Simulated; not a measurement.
# Ag2Al2S4N4Cl4, PBE: a self-consistent calculation at fixed positions

Program: an electronic-structure code (development build), plane waves with its own PAW datasets. The cell is a stack of two films. It was generated, and needn't be a real material.

## Input

Lengths are in Å, energies in eV and positions fractional. Keys for the starting density, mixing and convergence are left out.

```yaml
crystal:
  lattice:
    - [3.7202, 0.088519, -0.012038]
    - [-0.9654, -3.483468, 0.057806]
    - [-0.099519, -0.485122, 31.791849]
  atoms:
    - { symbol: Ag, position: [0.880682, 0.194281, 0.085885] }
    - { symbol: Ag, position: [0.913028, 0.170674, 0.268884] }
    - { symbol: Al, position: [0.24275, 0.892593, 0.167901] }
    - { symbol: Al, position: [0.315166, 0.863225, 0.356718] }
    - { symbol: S, position: [0.885766, 0.203832, 0.015685] }
    - { symbol: S, position: [0.940436, 0.142415, 0.206677] }
    - { symbol: S, position: [0.530919, 0.506521, 0.127607] }
    - { symbol: S, position: [0.512674, 0.472563, 0.320998] }
    - { symbol: "N", position: [0.469745, 0.975875, 0.491751] }
    - { symbol: "N", position: [0.451874, 0.064566, 0.643001] }
    - { symbol: "N", position: [0.397121, 0.005582, 0.79281] }
    - { symbol: "N", position: [0.40765, 0.06645, 0.945603] }
    - { symbol: Cl, position: [0.96272, 0.547717, 0.419882] }
    - { symbol: Cl, position: [0.960573, 0.563519, 0.567018] }
    - { symbol: Cl, position: [0.906589, 0.581281, 0.720269] }
    - { symbol: Cl, position: [0.964178, 0.56109, 0.870025] }
kpoints:
  mp_grid: { grid: [5, 5, 1], shift: [0.0, 0.0, 0.5] }
magnetization:
  spin_polarized: false
scf:
  occupations: { method: fermi_dirac }
  lower_state_search: "off"
hamiltonian:
  pseudopotentials: { kind: paw }
  xc: pbe
basis:
  ecutwfc: 420
```

## Result

- Free energy: -25687.8792 eV per cell, -1605.4925 eV per atom (its zero depends on the PAW datasets)
- Energy extrapolated to zero smearing: -25687.3723 eV per cell
- Valence electrons: 116
- k-points at the start of the run: 13
- Spin: not polarised

Electrons near each atom are the smooth valence density's integral over a sphere (radii in Å: Ag 1.40, Al 1.40, S 1.32, N 1.02, Cl 1.28). The spheres may overlap, only waves up to 11 Å⁻¹ are summed, and the values aren't ionic charges.

| Atom | Electrons |
|---|---|
| Ag 1 | 18.19 |
| Ag 2 | 18.38 |
| Al 3 | 2.26 |
| Al 4 | 2.08 |
| S 5 | 4.97 |
| S 6 | 5.96 |
| S 7 | 5.45 |
| S 8 | 5.47 |
| N 9 | 3.97 |
| N 10 | 3.92 |
| N 11 | 3.91 |
| N 12 | 3.94 |
| Cl 13 | 6.07 |
| Cl 14 | 5.81 |
| Cl 15 | 5.82 |
| Cl 16 | 5.82 |

Long-wave Fourier components of the smooth valence density, as its integral over the cell times exp(-iG·r), in electrons:

| h k l | d, Å | Re | Im |
|---|---|---|---|
| 0 0 1 | 31.780 | 11.7 | -27.8 |
| 0 0 2 | 15.890 | -9.65 | -10.9 |
| 0 0 3 | 10.593 | 2.32 | -1.91 |
| 0 0 4 | 7.945 | 2.34 | -17.5 |
| 0 0 5 | 6.356 | -21.5 | -14.2 |
| 0 0 6 | 5.297 | -23.9 | 9.98 |
| 0 0 7 | 4.540 | 5.35 | 14.4 |
| 0 0 8 | 3.973 | 1.26 | 3.25 |
| 1 0 0 | 3.561 | 24.2 | 19.0 |
| 1 0 1 | 3.540 | 20.3 | -7.42 |
| 1 0 -1 | 3.538 | -6.71 | 22.4 |
| 0 0 9 | 3.531 | -3.79 | 10.3 |
| 1 0 2 | 3.477 | 3.26 | -7.25 |
| 1 0 -2 | 3.473 | -15.3 | 2.66 |

This state isn't known to be the ground state.
